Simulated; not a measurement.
# Ce2MnN3, PBEsol: a self-consistent calculation at fixed positions

Program: an electronic-structure code (development build), plane waves with its own PAW datasets. The cell matches entry 1005058 of the Crystallography Open Database, at 0.998 times its volume per atom.

## Input

Lengths are in Å, energies in eV and positions fractional. Keys for the starting density, mixing and convergence are left out.

```yaml
crystal:
  lattice:
    - [0.0, 3.442295, 0.0]
    - [3.74754, 0.0, 0.0]
    - [1.87377, 1.721148, -6.226062]
  atoms:
    - { symbol: Ce, position: [0.35332, 0.35332, 0.29336] }
    - { symbol: Ce, position: [0.64668, 0.64668, 0.70664] }
    - { symbol: Mn, position: [0.0, 0.0, 0.0] }
    - { symbol: "N", position: [0.0, 0.5, 0.0] }
    - { symbol: "N", position: [0.1638, 0.1638, 0.6724] }
    - { symbol: "N", position: [0.8362, 0.8362, 0.3276] }
kpoints:
  mp_grid: { grid: [5, 5, 3], shift: [0.0, 0.0, 0.5] }
magnetization:
  spin_polarized: false
scf:
  occupations: { method: methfessel_paxton, width: 0.2736 }
  lower_state_search: "off"
hamiltonian:
  pseudopotentials: { kind: paw }
  xc: pbesol
basis:
  ecutwfc: 420
```

## Result

- Free energy: -17981.7794 eV per cell, -2996.9632 eV per atom (its zero depends on the PAW datasets)
- Energy extrapolated to zero smearing: -17981.7955 eV per cell
- Valence electrons: 54
- k-points at the start of the run: 38
- Spin: not polarised

Electrons near each atom are the smooth valence density's integral over a sphere (radii in Å: Ce 1.40, Mn 1.40, N 1.02). The spheres may overlap, only waves up to 11 Å⁻¹ are summed, and the values aren't ionic charges.

| Atom | Electrons |
|---|---|
| Ce 1 | 9.48 |
| Ce 2 | 9.48 |
| Mn 3 | 15.46 |
| N 4 | 4.97 |
| N 5 | 4.81 |
| N 6 | 4.81 |

Long-wave Fourier components of the smooth valence density, as its integral over the cell times exp(-iG·r), in electrons:

| h k l | d, Å | Re | Im |
|---|---|---|---|
| 0 0 1 | 6.226 | 8.82 | 0.00 |
| 0 1 0 | 3.588 | 4.43 | 0.00 |
| 0 1 1 | 3.588 | 4.43 | 0.00 |
| 1 0 0 | 3.318 | 11.9 | 0.00 |
| 1 0 1 | 3.318 | 11.9 | 0.00 |
| 0 0 2 | 3.113 | 1.94 | 0.00 |
| 0 1 2 | 2.782 | 7.66 | 0.00 |
| 0 1 -1 | 2.782 | 7.66 | 0.00 |
| 1 0 2 | 2.650 | 13.1 | 0.00 |
| 1 0 -1 | 2.650 | 13.1 | 0.00 |
| 1 1 1 | 2.535 | 18.6 | 0.00 |
| 1 -1 0 | 2.535 | 18.6 | 0.00 |
| 1 1 0 | 2.348 | 2.05 | 0.00 |
| 1 1 2 | 2.348 | 2.05 | 0.00 |

This state isn't known to be the ground state.
